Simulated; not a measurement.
# Al, a composed functional: a self-consistent calculation at fixed positions

Program: an electronic-structure code (development build), plane waves with its own PAW datasets. The cell is a known structure type with other elements put in, at an estimated volume. It was generated, and needn't be a real material.

## Input

Lengths are in Å, energies in eV and positions fractional. Keys for the starting density, mixing and convergence are left out.

```yaml
crystal:
  lattice:
    - [0.0, 1.931269, 1.931269]
    - [1.931269, 0.0, 1.931269]
    - [1.931269, 1.931269, 0.0]
  atoms:
    - { symbol: Al, position: [0.0, 0.0, 0.0] }
kpoints:
  mp_grid: { grid: [5, 5, 5], shift: [0, 0, 0] }
magnetization:
  spin_polarized: false
scf:
  occupations: { method: fermi_dirac }
hamiltonian:
  pseudopotentials: { kind: paw }
  xc: { preset: r2scan0, exx: 0.082 }
basis:
  ecutwfc: 500
```

## Result

The hybrid ran on the mesh above. Its free energy and density were then corrected to a 8×8×8 mesh, by adding the change that an r2SCAN run showed between the two meshes.

- Free energy: -540.2772 eV per cell, -540.2772 eV per atom (its zero depends on the PAW datasets)
- Valence electrons: 3
- k-points at the start of the run: 10
- Spin: not polarised

Electrons near each atom are the smooth valence density's integral over a sphere (radii in Å: Al 1.40). The spheres may overlap, only waves up to 11 Å⁻¹ are summed, and the values aren't ionic charges.

| Atom | Electrons |
|---|---|
| Al 1 | 2.39 |

Long-wave Fourier components of the smooth valence density, as its integral over the cell times exp(-iG·r), in electrons:

| h k l | d, Å | Re | Im |
|---|---|---|---|
| 0 0 1 | 2.230 | -0.06 | 0.00 |
| 0 1 0 | 2.230 | -0.06 | 0.00 |
| 1 0 0 | 2.230 | -0.06 | 0.00 |
| 1 1 1 | 2.230 | -0.06 | 0.00 |
| 0 1 1 | 1.931 | -0.19 | 0.00 |
| 1 0 1 | 1.931 | -0.19 | 0.00 |
| 1 1 0 | 1.931 | -0.19 | 0.00 |
| 0 1 -1 | 1.366 | -0.07 | 0.00 |
| 1 0 -1 | 1.366 | -0.07 | 0.00 |
| 1 1 2 | 1.366 | -0.07 | 0.00 |
| 1 2 1 | 1.366 | -0.07 | 0.00 |
| 1 -1 0 | 1.366 | -0.07 | 0.00 |
| 2 1 1 | 1.366 | -0.07 | 0.00 |
| 0 1 2 | 1.165 | -0.03 | 0.00 |

This state isn't known to be the ground state.
